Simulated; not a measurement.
# La2GeO6, a composed functional: a self-consistent calculation at fixed positions

Program: an electronic-structure code (development build), plane waves with its own PAW datasets. The cell is a crystal's, with a point defect. It was generated, and needn't be a real material.

## Input

Lengths are in Å, energies in eV and positions fractional. Keys for the starting density, mixing and convergence are left out.

```yaml
crystal:
  lattice:
    - [2.787471, 1.552181, 4.44654]
    - [-2.859811, 1.436465, 4.532859]
    - [-0.136383, -3.176475, 4.556971]
  atoms:
    - { symbol: La, position: [0.780808, 0.708395, 0.78477] }
    - { symbol: Ge, position: [0.492675, 0.515224, 0.505321] }
    - { symbol: O, position: [0.661546, 0.273254, 0.771069] }
    - { symbol: O, position: [0.823137, 0.680405, 0.252842] }
    - { symbol: O, position: [0.231317, 0.807854, 0.677777] }
    - { symbol: O, position: [0.207349, 0.342856, 0.708183] }
    - { symbol: O, position: [0.755987, 0.191986, 0.340749] }
    - { symbol: O, position: [0.366097, 0.729269, 0.178745] }
    - { symbol: La, position: [0.216125, 0.260251, 0.282627] }
kpoints:
  mp_grid: { grid: [4, 4, 4], shift: [0.5, 0.5, 0.0] }
magnetization:
  spin_polarized: false
scf:
  occupations: { method: fermi_dirac, width: 0.0178 }
  lower_state_search: "off"
hamiltonian:
  pseudopotentials: { kind: paw }
  xc: { exchange: { rpw86: 0.11, b88: 0.89 }, correlation: pbesol }
basis:
  ecutwfc: 420
```

## Result

- Free energy: -20317.7893 eV per cell, -2257.5321 eV per atom (its zero depends on the PAW datasets)
- Energy extrapolated to zero smearing: -20317.7836 eV per cell
- Valence electrons: 72
- k-points at the start of the run: 32
- Spin: not polarised

Electrons near each atom are the smooth valence density's integral over a sphere (radii in Å: La 1.40, Ge 1.40, O 0.95). The spheres may overlap, only waves up to 11 Å⁻¹ are summed, and the values aren't ionic charges.

| Atom | Electrons |
|---|---|
| La 1 | 8.28 |
| Ge 2 | 15.25 |
| O 3 | 5.71 |
| O 4 | 5.62 |
| O 5 | 5.68 |
| O 6 | 5.72 |
| O 7 | 5.57 |
| O 8 | 5.68 |
| La 9 | 8.22 |

Long-wave Fourier components of the smooth valence density, as its integral over the cell times exp(-iG·r), in electrons:

| h k l | d, Å | Re | Im |
|---|---|---|---|
| 1 0 0 | 4.564 | -10.3 | -0.31 |
| 1 1 1 | 4.509 | -16.6 | 0.89 |
| 0 1 0 | 4.491 | -16.2 | 1.32 |
| 0 0 1 | 4.449 | -14.8 | 0.99 |
| 0 1 1 | 4.057 | 7.85 | 2.44 |
| 1 0 1 | 3.863 | 7.69 | 1.82 |
| 1 1 0 | 3.793 | 8.23 | -0.52 |
| 1 -1 0 | 2.821 | 7.54 | 0.74 |
| 1 1 2 | 2.775 | 9.62 | -4.00 |
| 1 0 -1 | 2.773 | 4.94 | 2.05 |
| 1 2 1 | 2.768 | 8.70 | -0.17 |
| 2 1 1 | 2.736 | 10.4 | 0.46 |
| 0 1 -1 | 2.678 | 5.85 | 4.34 |
| 1 -1 -1 | 2.437 | -11.1 | -0.78 |

This state isn't known to be the ground state.
